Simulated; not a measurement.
# O8S2Na4, r2SCAN: a self-consistent calculation at fixed positions

Program: an electronic-structure code (development build), plane waves with its own PAW datasets. The cell is a crystal's, with a point defect. It was generated, and needn't be a real material.

## Input

Lengths are in Å, energies in eV and positions fractional. Keys for the starting density, mixing and convergence are left out.

```yaml
crystal:
  lattice:
    - [-2.797797, -0.069182, 4.660589]
    - [2.903302, -0.062124, 4.723892]
    - [2.857964, 5.923955, -0.051105]
  atoms:
    - { symbol: O, position: [0.129297, 0.112488, 0.257128] }
    - { symbol: S, position: [0.884133, 0.858875, 0.753545] }
    - { symbol: Na, position: [0.435781, 0.439758, 0.247326] }
    - { symbol: Na, position: [0.816941, 0.820393, 0.244602] }
    - { symbol: Na, position: [0.573605, 0.559971, 0.753183] }
    - { symbol: Na, position: [0.177608, 0.190424, 0.742066] }
    - { symbol: O, position: [0.287989, 0.144683, 0.112152] }
    - { symbol: S, position: [0.136696, 0.286805, 0.396667] }
    - { symbol: O, position: [0.250327, 0.818621, 0.389237] }
    - { symbol: O, position: [0.828579, 0.239736, 0.111139] }
    - { symbol: O, position: [0.703283, 0.864439, 0.895903] }
    - { symbol: O, position: [0.857834, 0.72567, 0.613964] }
    - { symbol: O, position: [0.742992, 0.189724, 0.602282] }
    - { symbol: O, position: [0.180112, 0.758551, 0.881726] }
kpoints:
  mp_grid: { grid: [4, 4, 3], shift: [0.5, 0.5, 0.5] }
magnetization:
  spin_polarized: false
scf:
  occupations: { method: fermi_dirac }
  lower_state_search: "off"
hamiltonian:
  pseudopotentials: { kind: paw }
  xc: r2scan
basis:
  ecutwfc: 500
```

## Result

- Free energy: -12302.8747 eV per cell, -878.7768 eV per atom (its zero depends on the PAW datasets)
- Energy extrapolated to zero smearing: -12302.8746 eV per cell
- Valence electrons: 96
- k-points at the start of the run: 24
- Spin: not polarised

Electrons near each atom are the smooth valence density's integral over a sphere (radii in Å: O 0.95, S 1.32, Na 1.40). The spheres may overlap, only waves up to 11 Å⁻¹ are summed, and the values aren't ionic charges.

| Atom | Electrons |
|---|---|
| O 1 | 6.30 |
| S 2 | 11.05 |
| Na 3 | 8.60 |
| Na 4 | 8.64 |
| Na 5 | 8.49 |
| Na 6 | 8.75 |
| O 7 | 5.66 |
| S 8 | 6.68 |
| O 9 | 5.74 |
| O 10 | 5.76 |
| O 11 | 5.97 |
| O 12 | 6.26 |
| O 13 | 5.90 |
| O 14 | 6.14 |

Long-wave Fourier components of the smooth valence density, as its integral over the cell times exp(-iG·r), in electrons:

| h k l | d, Å | Re | Im |
|---|---|---|---|
| 0 0 1 | 5.919 | 0.25 | -0.22 |
| 1 1 0 | 4.690 | 1.87 | -0.68 |
| 0 1 0 | 4.563 | 7.87 | 0.45 |
| 0 1 1 | 4.524 | -6.29 | -1.37 |
| 1 0 -1 | 4.494 | 6.60 | -0.03 |
| 1 0 0 | 4.441 | 6.48 | 0.55 |
| 1 1 -1 | 3.727 | -4.88 | 1.42 |
| 1 1 1 | 3.627 | 2.31 | -1.52 |
| 0 1 -1 | 3.097 | 9.56 | 1.81 |
| 1 0 -2 | 3.080 | -10.7 | 3.50 |
| 0 1 2 | 3.060 | -12.3 | 0.45 |
| 1 0 1 | 3.029 | -9.59 | -0.53 |
| 0 0 2 | 2.959 | -26.1 | -2.43 |
| 1 -1 -1 | 2.850 | 1.11 | 3.05 |

This state isn't known to be the ground state.
